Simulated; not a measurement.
# Eu2Sb2Ag2, PBE: a self-consistent calculation at fixed positions

Program: an electronic-structure code (development build), plane waves with its own PAW datasets. The cell is a known structure type with other elements put in, then strained and with its atoms displaced. It was generated, and needn't be a real material.

## Input

Lengths are in Å, energies in eV and positions fractional. Keys for the starting density, mixing and convergence are left out.

```yaml
crystal:
  lattice:
    - [2.261708, 3.92874, 0.013568]
    - [-2.294955, 3.947935, 0.000123]
    - [0.024136, 0.01419, 8.193255]
  atoms:
    - { symbol: Eu, position: [0.01707, 0.015537, 0.02488] }
    - { symbol: Eu, position: [0.991015, 0.034438, 0.504387] }
    - { symbol: Sb, position: [0.32889, 0.322394, 0.237481] }
    - { symbol: Sb, position: [0.647927, 0.588241, 0.776778] }
    - { symbol: Ag, position: [0.293867, 0.353691, 0.749696] }
    - { symbol: Ag, position: [0.716658, 0.633271, 0.233792] }
kpoints:
  mp_grid: { grid: [5, 5, 3], shift: [0.5, 0.5, 0.5] }
magnetization:
  spin_polarized: false
scf:
  occupations: { method: fermi_dirac }
  lower_state_search: "off"
hamiltonian:
  pseudopotentials: { kind: paw }
  xc: pbe
basis:
  ecutwfc: 420
```

## Result

- Free energy: -45672.1716 eV per cell, -7612.0286 eV per atom (its zero depends on the PAW datasets)
- Energy extrapolated to zero smearing: -45671.2776 eV per cell
- Valence electrons: 102
- k-points at the start of the run: 38
- Spin: not polarised

Electrons near each atom are the smooth valence density's integral over a sphere (radii in Å: Eu 1.40, Sb 1.40, Ag 1.40). The spheres may overlap, only waves up to 11 Å⁻¹ are summed, and the values aren't ionic charges.

| Atom | Electrons |
|---|---|
| Eu 1 | 14.83 |
| Eu 2 | 14.73 |
| Sb 3 | 13.42 |
| Sb 4 | 13.44 |
| Ag 5 | 18.37 |
| Ag 6 | 18.36 |

Long-wave Fourier components of the smooth valence density, as its integral over the cell times exp(-iG·r), in electrons:

| h k l | d, Å | Re | Im |
|---|---|---|---|
| 0 0 1 | 8.193 | 5.02 | -2.03 |
| 0 0 2 | 4.097 | -27.5 | -5.62 |
| 0 1 0 | 3.959 | -9.62 | -8.58 |
| 1 1 0 | 3.938 | 0.27 | -6.44 |
| 1 0 0 | 3.930 | 4.76 | -1.22 |
| 0 1 -1 | 3.569 | -9.76 | 7.25 |
| 0 1 1 | 3.560 | 4.48 | -2.08 |
| 1 1 1 | 3.554 | -6.01 | 2.44 |
| 1 0 1 | 3.553 | 8.26 | -3.22 |
| 1 1 -1 | 3.545 | 3.33 | -7.85 |
| 1 0 -1 | 3.534 | -11.9 | 3.82 |
| 0 1 -2 | 2.852 | 44.7 | 4.75 |
| 1 0 2 | 2.846 | 31.0 | -3.27 |
| 1 1 2 | 2.844 | 37.2 | -2.94 |

This state isn't known to be the ground state.
